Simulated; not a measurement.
# Zr, PBEsol: a self-consistent calculation at fixed positions

Program: an electronic-structure code (development build), plane waves with its own PAW datasets. The cell is a known structure type with other elements put in, at an estimated volume. It was generated, and needn't be a real material.

## Input

Lengths are in Å, energies in eV and positions fractional. Keys for the starting density, mixing and convergence are left out.

```yaml
crystal:
  lattice:
    - [-1.741853, 1.741853, 1.434155]
    - [1.741853, -1.741853, 1.434155]
    - [1.741853, 1.741853, -1.434155]
  atoms:
    - { symbol: Zr, position: [0.0, 0.0, 0.0] }
kpoints:
  mp_grid: { grid: [8, 8, 7], shift: [0.5, 0.5, 0.0] }
magnetization:
  spin_polarized: false
scf:
  occupations: { method: fermi_dirac }
  lower_state_search: "off"
hamiltonian:
  pseudopotentials: { kind: paw }
  xc: pbesol
basis:
  ecutwfc: 420
```

## Result

- Free energy: -4128.2214 eV per cell, -4128.2214 eV per atom (its zero depends on the PAW datasets)
- Energy extrapolated to zero smearing: -4128.2037 eV per cell
- Valence electrons: 12
- k-points at the start of the run: 128
- Spin: not polarised

Electrons near each atom are the smooth valence density's integral over a sphere (radii in Å: Zr 1.40). The spheres may overlap, only waves up to 11 Å⁻¹ are summed, and the values aren't ionic charges.

| Atom | Electrons |
|---|---|
| Zr 1 | 10.66 |

Long-wave Fourier components of the smooth valence density, as its integral over the cell times exp(-iG·r), in electrons:

| h k l | d, Å | Re | Im |
|---|---|---|---|
| 0 0 1 | 2.463 | 4.57 | 0.00 |
| 1 -1 0 | 2.463 | 4.57 | 0.00 |
| 0 1 0 | 2.214 | 3.83 | 0.00 |
| 0 1 -1 | 2.214 | 3.82 | 0.00 |
| 1 0 0 | 2.214 | 3.83 | 0.00 |
| 1 0 -1 | 2.214 | 3.82 | 0.00 |
| 1 -1 1 | 1.742 | 2.27 | 0.00 |
| 1 -1 -1 | 1.742 | 2.27 | 0.00 |
| 1 1 -1 | 1.434 | 1.18 | 0.00 |
| 1 0 1 | 1.369 | 0.92 | 0.00 |
| 1 0 -2 | 1.369 | 0.92 | 0.00 |
| 0 1 1 | 1.369 | 0.92 | 0.00 |
| 0 1 -2 | 1.369 | 0.92 | 0.00 |
| 1 -2 0 | 1.369 | 0.93 | 0.00 |

This state isn't known to be the ground state.
